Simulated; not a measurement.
# Cd3Sn3Na6S12, PBE: a self-consistent calculation at fixed positions

Program: an electronic-structure code (development build), plane waves with its own PAW datasets. The cell is a slab in vacuum. It was generated, and needn't be a real material.

## Input

Lengths are in Å, energies in eV and positions fractional. Keys for the starting density, mixing and convergence are left out.

```yaml
crystal:
  lattice:
    - [6.740801, 0.0, 0.0]
    - [3.292489, -5.900771, 0.0]
    - [0.0, 0.0, 25.89648]
  atoms:
    - { symbol: Cd, position: [0.301428, 0.801343, 0.124913] }
    - { symbol: Cd, position: [0.959382, 0.447708, 0.33461] }
    - { symbol: Cd, position: [0.636659, 0.087442, 0.546668] }
    - { symbol: Sn, position: [0.001062, 0.450277, 0.17382] }
    - { symbol: Sn, position: [0.658012, 0.070007, 0.390031] }
    - { symbol: Sn, position: [0.312236, 0.75449, 0.613656] }
    - { symbol: Na, position: [0.683781, 0.097253, 0.077551] }
    - { symbol: Na, position: [0.257603, 0.751152, 0.295821] }
    - { symbol: Na, position: [0.999032, 0.373818, 0.506941] }
    - { symbol: Na, position: [0.985478, 0.436409, 0.012876] }
    - { symbol: Na, position: [0.691672, 0.009831, 0.227762] }
    - { symbol: Na, position: [0.345217, 0.702838, 0.447459] }
    - { symbol: S, position: [0.501749, 0.793492, 0.038406] }
    - { symbol: S, position: [0.166644, 0.474174, 0.243245] }
    - { symbol: S, position: [0.875539, 0.037209, 0.463921] }
    - { symbol: S, position: [0.889686, 0.180099, 0.147553] }
    - { symbol: S, position: [0.589173, 0.764682, 0.365767] }
    - { symbol: S, position: [0.245916, 0.445993, 0.579421] }
    - { symbol: S, position: [0.624739, 0.735529, 0.195565] }
    - { symbol: S, position: [0.26216, 0.385014, 0.41056] }
    - { symbol: S, position: [0.869685, 0.066566, 0.622258] }
    - { symbol: S, position: [0.209589, 0.499832, 0.105466] }
    - { symbol: S, position: [0.86995, 0.136002, 0.317488] }
    - { symbol: S, position: [0.535131, 0.777173, 0.534932] }
kpoints:
  mp_grid: { grid: [3, 3, 1], shift: [0.0, 0.0, 0.0] }
magnetization:
  spin_polarized: false
scf:
  occupations: { method: methfessel_paxton, width: 0.0108 }
  lower_state_search: "off"
hamiltonian:
  pseudopotentials: { kind: paw }
  xc: pbe
basis:
  ecutwfc: 420
```

## Result

- Free energy: -62591.5692 eV per cell, -2607.9821 eV per atom (its zero depends on the PAW datasets)
- Energy extrapolated to zero smearing: -62591.5689 eV per cell
- Valence electrons: 228
- k-points at the start of the run: 5
- Spin: not polarised

Electrons near each atom are the smooth valence density's integral over a sphere (radii in Å: Cd 1.40, Sn 1.40, Na 1.40, S 1.32). The spheres may overlap, only waves up to 11 Å⁻¹ are summed, and the values aren't ionic charges.

| Atom | Electrons |
|---|---|
| Cd 1 | 18.66 |
| Cd 2 | 18.67 |
| Cd 3 | 18.72 |
| Sn 4 | 12.61 |
| Sn 5 | 12.29 |
| Sn 6 | 12.04 |
| Na 7 | 8.23 |
| Na 8 | 8.25 |
| Na 9 | 8.17 |
| Na 10 | 8.10 |
| Na 11 | 8.42 |
| Na 12 | 8.28 |
| S 13 | 5.11 |
| S 14 | 5.49 |
| S 15 | 5.33 |
| S 16 | 5.33 |
| S 17 | 5.34 |
| S 18 | 5.19 |
| S 19 | 5.38 |
| S 20 | 5.25 |
| S 21 | 5.11 |
| S 22 | 5.36 |
| S 23 | 5.30 |
| S 24 | 5.24 |

Long-wave Fourier components of the smooth valence density, as the integral over the cell of the density times exp(-iG·r), in electrons:

| h k l | d, Å | Re | Im |
|---|---|---|---|
| 0 0 1 | 25.896 | -48.0 | -89.8 |
| 0 0 2 | 12.948 | 23.2 | -39.5 |
| 0 0 3 | 8.632 | -10.7 | -1.26 |
| 0 0 4 | 6.474 | -31.9 | -31.7 |
| 0 1 0 | 5.901 | 1.74 | 9.41 |
| 1 0 0 | 5.886 | 5.55 | 3.20 |
| 1 1 0 | 5.820 | -3.83 | 5.75 |
| 0 1 1 | 5.753 | -8.74 | 23.2 |
| 0 1 -1 | 5.753 | -16.8 | -3.20 |
| 1 0 1 | 5.740 | 14.5 | -30.3 |
| 1 0 -1 | 5.740 | 6.46 | 6.02 |
| 1 1 1 | 5.678 | -10.1 | -5.87 |
| 1 1 -1 | 5.678 | 2.27 | -36.4 |
| 0 1 2 | 5.370 | 30.0 | -21.0 |

This state isn't known to be the ground state.
